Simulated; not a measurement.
# Re2S4, r2SCAN: a self-consistent calculation at fixed positions

Program: an electronic-structure code (development build), plane waves with its own PAW datasets. The cell is a known structure type with other elements put in, then strained and with its atoms displaced. It was generated, and needn't be a real material.

## Input

Lengths are in Å, energies in eV and positions fractional. Keys for the starting density, mixing and convergence are left out.

```yaml
crystal:
  lattice:
    - [1.590512, 2.773882, -0.036398]
    - [-1.596733, 2.777473, -0.061718]
    - [0.099529, -0.222669, 12.388935]
  atoms:
    - { symbol: Re, position: [0.329459, 0.320017, 0.245898] }
    - { symbol: Re, position: [0.677083, 0.667539, 0.751227] }
    - { symbol: S, position: [0.342347, 0.350179, 0.620409] }
    - { symbol: S, position: [0.660846, 0.654421, 0.119194] }
    - { symbol: S, position: [0.348762, 0.337765, 0.867628] }
    - { symbol: S, position: [0.644764, 0.692764, 0.367242] }
kpoints:
  mp_grid: { grid: [6, 6, 2], shift: [0.0, 0.5, 0.0] }
magnetization:
  spin_polarized: false
scf:
  occupations: { method: fermi_dirac }
  lower_state_search: "off"
hamiltonian:
  pseudopotentials: { kind: paw }
  xc: r2scan
basis:
  ecutwfc: 500
```

## Result

- Free energy: -25386.7543 eV per cell, -4231.1257 eV per atom (its zero depends on the PAW datasets)
- Energy extrapolated to zero smearing: -25386.6566 eV per cell
- Valence electrons: 54
- k-points at the start of the run: 36
- Spin: not polarised

Electrons near each atom are the smooth valence density's integral over a sphere (radii in Å: Re 1.40, S 1.32). The spheres may overlap, only waves up to 11 Å⁻¹ are summed, and the values aren't ionic charges.

| Atom | Electrons |
|---|---|
| Re 1 | 13.88 |
| Re 2 | 13.91 |
| S 3 | 5.42 |
| S 4 | 5.47 |
| S 5 | 5.64 |
| S 6 | 5.55 |

Long-wave Fourier components of the smooth valence density, as its integral over the cell times exp(-iG·r), in electrons:

| h k l | d, Å | Re | Im |
|---|---|---|---|
| 0 0 1 | 12.382 | 0.52 | 0.03 |
| 0 0 2 | 6.191 | -25.8 | -0.49 |
| 0 0 3 | 4.127 | -1.00 | -0.05 |
| 0 0 4 | 3.095 | 6.33 | -1.14 |
| 1 1 0 | 2.774 | -12.5 | 0.04 |
| 0 1 0 | 2.766 | -11.5 | -0.03 |
| 1 0 0 | 2.761 | -12.0 | 0.11 |
| 1 1 -1 | 2.728 | -6.48 | -0.74 |
| 0 1 -1 | 2.717 | 7.40 | 0.68 |
| 1 0 -1 | 2.697 | 7.88 | -0.08 |
| 1 0 1 | 2.693 | -8.00 | 0.49 |
| 1 1 1 | 2.687 | 6.36 | 0.27 |
| 0 1 1 | 2.681 | -8.01 | -0.98 |
| 1 1 -2 | 2.566 | 7.61 | 0.31 |

This state isn't known to be the ground state.
